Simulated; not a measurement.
# ScSe, PBEsol: a self-consistent calculation at fixed positions

Program: an electronic-structure code (development build), plane waves with its own PAW datasets. The cell is a known structure type with other elements put in, then strained and with its atoms displaced. It was generated, and needn't be a real material.

## Input

Lengths are in Å, energies in eV and positions fractional. Keys for the starting density, mixing and convergence are left out.

```yaml
crystal:
  lattice:
    - [-0.138132, 2.642183, 2.783543]
    - [2.713775, -0.084837, 2.730248]
    - [2.663096, 2.53821, -0.034158]
  atoms:
    - { symbol: Sc, position: [0.498248, 0.453872, 0.563247] }
    - { symbol: Se, position: [0.975444, 0.950955, 0.075571] }
kpoints:
  mp_grid: { grid: [6, 6, 6], shift: [0.5, 0.5, 0.0] }
magnetization:
  spin_polarized: false
scf:
  occupations: { method: gaussian, width: 0.1234 }
  lower_state_search: "off"
hamiltonian:
  pseudopotentials: { kind: paw }
  xc: pbesol
basis:
  ecutwfc: 420
```

## Result

- Free energy: -7538.8507 eV per cell, -3769.4254 eV per atom (its zero depends on the PAW datasets)
- Energy extrapolated to zero smearing: -7538.8458 eV per cell
- Valence electrons: 27
- k-points at the start of the run: 108
- Spin: not polarised

Electrons near each atom are the smooth valence density's integral over a sphere (radii in Å: Sc 1.40, Se 1.40). The spheres may overlap, only waves up to 11 Å⁻¹ are summed, and the values aren't ionic charges.

| Atom | Electrons |
|---|---|
| Sc 1 | 9.63 |
| Se 2 | 15.26 |

Long-wave Fourier components of the smooth valence density, as the integral over the cell of the density times exp(-iG·r), in electrons:

| h k l | d, Å | Re | Im |
|---|---|---|---|
| 1 0 0 | 3.253 | 4.59 | 1.71 |
| 0 1 0 | 3.173 | 4.43 | 1.54 |
| 0 0 1 | 3.088 | 3.91 | -2.59 |
| 1 1 1 | 3.039 | 4.64 | 0.49 |
| 1 1 0 | 2.773 | 14.9 | 6.35 |
| 0 1 1 | 2.751 | 15.9 | -2.33 |
| 1 0 1 | 2.628 | 14.5 | -5.22 |
| 1 0 -1 | 1.984 | 9.97 | 6.16 |
| 1 -1 0 | 1.970 | 11.4 | -2.27 |
| 1 2 1 | 1.923 | 11.0 | 2.93 |
| 2 1 1 | 1.913 | 11.2 | 0.73 |
| 0 1 -1 | 1.902 | 8.16 | 7.61 |
| 1 1 2 | 1.837 | 9.44 | -5.03 |
| 1 -1 -1 | 1.703 | 3.02 | 1.69 |

This state isn't known to be the ground state.
